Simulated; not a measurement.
# SnLuPd2, r2SCAN: a self-consistent calculation at fixed positions

Program: an electronic-structure code (development build), plane waves with its own PAW datasets. The cell is a slab in vacuum. It was generated, and needn't be a real material.

## Input

Lengths are in Å, energies in eV and positions fractional. Keys for the starting density, mixing and convergence are left out.

```yaml
crystal:
  lattice:
    - [4.751262, 0.0, 0.0]
    - [2.377188, 4.094913, 0.0]
    - [0.0, 0.0, 19.94416763]
  atoms:
    - { symbol: Sn, position: [0.639288, 0.651276, 0.46777527] }
    - { symbol: Lu, position: [0.31037, 0.230969, 0.57381024] }
    - { symbol: Pd, position: [0.263637, 0.28035, 0.42618976] }
    - { symbol: Pd, position: [0.934955, 0.981326, 0.52213697] }
kpoints:
  mp_grid: { grid: [5, 5, 1], shift: [0.0, 0.0, 0.0] }
magnetization:
  spin_polarized: false
scf:
  occupations: { method: fermi_dirac }
  lower_state_search: "off"
hamiltonian:
  pseudopotentials: { kind: paw }
  xc: r2scan
efield:
  axis: 3
  dipole_correction: true
  amplitude: -0.055
basis:
  ecutwfc: 500
```

## Result

- Free energy: -34753.3228 eV per cell, -8688.3307 eV per atom (its zero depends on the PAW datasets)
- Energy extrapolated to zero smearing: -34753.2803 eV per cell
- Valence electrons: 75
- k-points at the start of the run: 13
- Spin: not polarised

Electrons near each atom are the smooth valence density's integral over a sphere (radii in Å: Sn 1.40, Lu 1.40, Pd 1.40). The spheres may overlap, only waves up to 11 Å⁻¹ are summed, and the values aren't ionic charges.

| Atom | Electrons |
|---|---|
| Sn 1 | 12.19 |
| Lu 2 | 22.71 |
| Pd 3 | 17.14 |
| Pd 4 | 17.25 |

Long-wave Fourier components of the smooth valence density, as its integral over the cell times exp(-iG·r), in electrons:

| h k l | d, Å | Re | Im |
|---|---|---|---|
| 0 0 1 | 19.944 | -69.2 | 2.75 |
| 0 0 2 | 9.972 | 53.5 | -4.84 |
| 0 0 3 | 6.648 | -32.2 | 5.90 |
| 0 0 4 | 4.986 | 10.6 | -5.86 |
| 1 1 0 | 4.110 | -22.9 | 6.24 |
| 1 0 0 | 4.109 | -1.90 | -18.9 |
| 0 1 0 | 4.095 | 7.99 | -23.5 |
| 1 1 1 | 4.026 | 15.9 | -5.58 |
| 1 1 -1 | 4.026 | 22.9 | -5.24 |
| 1 0 1 | 4.024 | 3.64 | 16.1 |
| 1 0 -1 | 4.024 | -1.57 | 15.2 |
| 0 1 1 | 4.011 | -4.01 | 25.4 |
| 0 1 -1 | 4.011 | -11.8 | 14.7 |
| 0 0 5 | 3.989 | 6.86 | 4.82 |

This state isn't known to be the ground state.
